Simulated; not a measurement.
# Rh3BTm, PBE: a self-consistent calculation at fixed positions

Program: an electronic-structure code (development build), plane waves with its own PAW datasets. The cell is strained, with displaced atoms. It was generated, and needn't be a real material.

## Input

Lengths are in Å, energies in eV and positions fractional. Keys for the starting density, mixing and convergence are left out.

```yaml
crystal:
  lattice:
    - [4.086596, 0.024909, 0.001588]
    - [0.024909, 4.077091, -0.008498]
    - [0.001588, -0.008498, 4.019987]
  atoms:
    - { symbol: Rh, position: [0.013581, 0.54345, 0.500886], spin: 1.0 }
    - { symbol: Rh, position: [0.49272, 0.972741, 0.501493], spin: -1.0 }
    - { symbol: Rh, position: [0.563626, 0.488404, 0.002208], spin: 1.0 }
    - { symbol: B, position: [0.52467, 0.503412, 0.486489] }
    - { symbol: Tm, position: [0.02166, 0.010759, 0.010483], spin: -2.0 }
kpoints:
  mp_grid: { grid: [5, 5, 5], shift: [0.5, 0.0, 0.0] }
magnetization:
  spin_polarized: true
scf:
  occupations: { method: fermi_dirac, width: 0.0134 }
hamiltonian:
  pseudopotentials: { kind: paw }
  xc: pbe
basis:
  ecutwfc: 420
```

## Result

- Free energy: -32278.2738 eV per cell, -6455.6548 eV per atom (its zero depends on the PAW datasets)
- Energy extrapolated to zero smearing: -32278.2686 eV per cell
- Valence electrons: 77
- k-points at the start of the run: 63
- Spin: collinear
- Total spin moment of the cell: about -2.0 μB

Electrons near each atom are the smooth valence density's integral over a sphere (radii in Å: Rh 1.40, B 1.15, Tm 1.40). The spheres may overlap, only waves up to 11 Å⁻¹ are summed, and the values aren't ionic charges. The spin moments are the program's own, from other spheres that don't overlap.

| Atom | Electrons | Spin moment, μB |
|---|---|---|
| Rh 1 | 16.69 | -0.10 |
| Rh 2 | 16.70 | -0.10 |
| Rh 3 | 16.72 | -0.10 |
| B 4 | 3.83 | 0.00 |
| Tm 5 | 21.11 | -1.67 |

Long-wave Fourier components of the smooth valence density, as its integral over the cell times exp(-iG·r), in electrons:

| h k l | d, Å | Re | Im |
|---|---|---|---|
| 1 0 0 | 4.086 | 4.07 | 1.22 |
| 0 1 0 | 4.077 | 3.49 | 3.65 |
| 0 0 1 | 4.020 | 3.19 | -1.36 |
| 1 1 0 | 2.904 | 6.29 | -5.31 |
| 1 -1 0 | 2.869 | 5.32 | -6.53 |
| 0 1 -1 | 2.869 | 6.07 | -5.67 |
| 1 0 1 | 2.867 | 6.82 | 2.31 |
| 1 0 -1 | 2.865 | 6.93 | 3.87 |
| 0 1 1 | 2.856 | 5.84 | -7.05 |
| 1 1 -1 | 2.357 | 36.3 | -5.13 |
| 1 1 1 | 2.351 | 35.7 | -7.45 |
| 1 -1 1 | 2.339 | 35.9 | -5.24 |
| 1 -1 -1 | 2.331 | 36.0 | -2.89 |
| 2 0 0 | 2.043 | 30.3 | -8.79 |

This state isn't known to be the ground state. An open f shell has many self-consistent states, and a run often ends in a higher one.
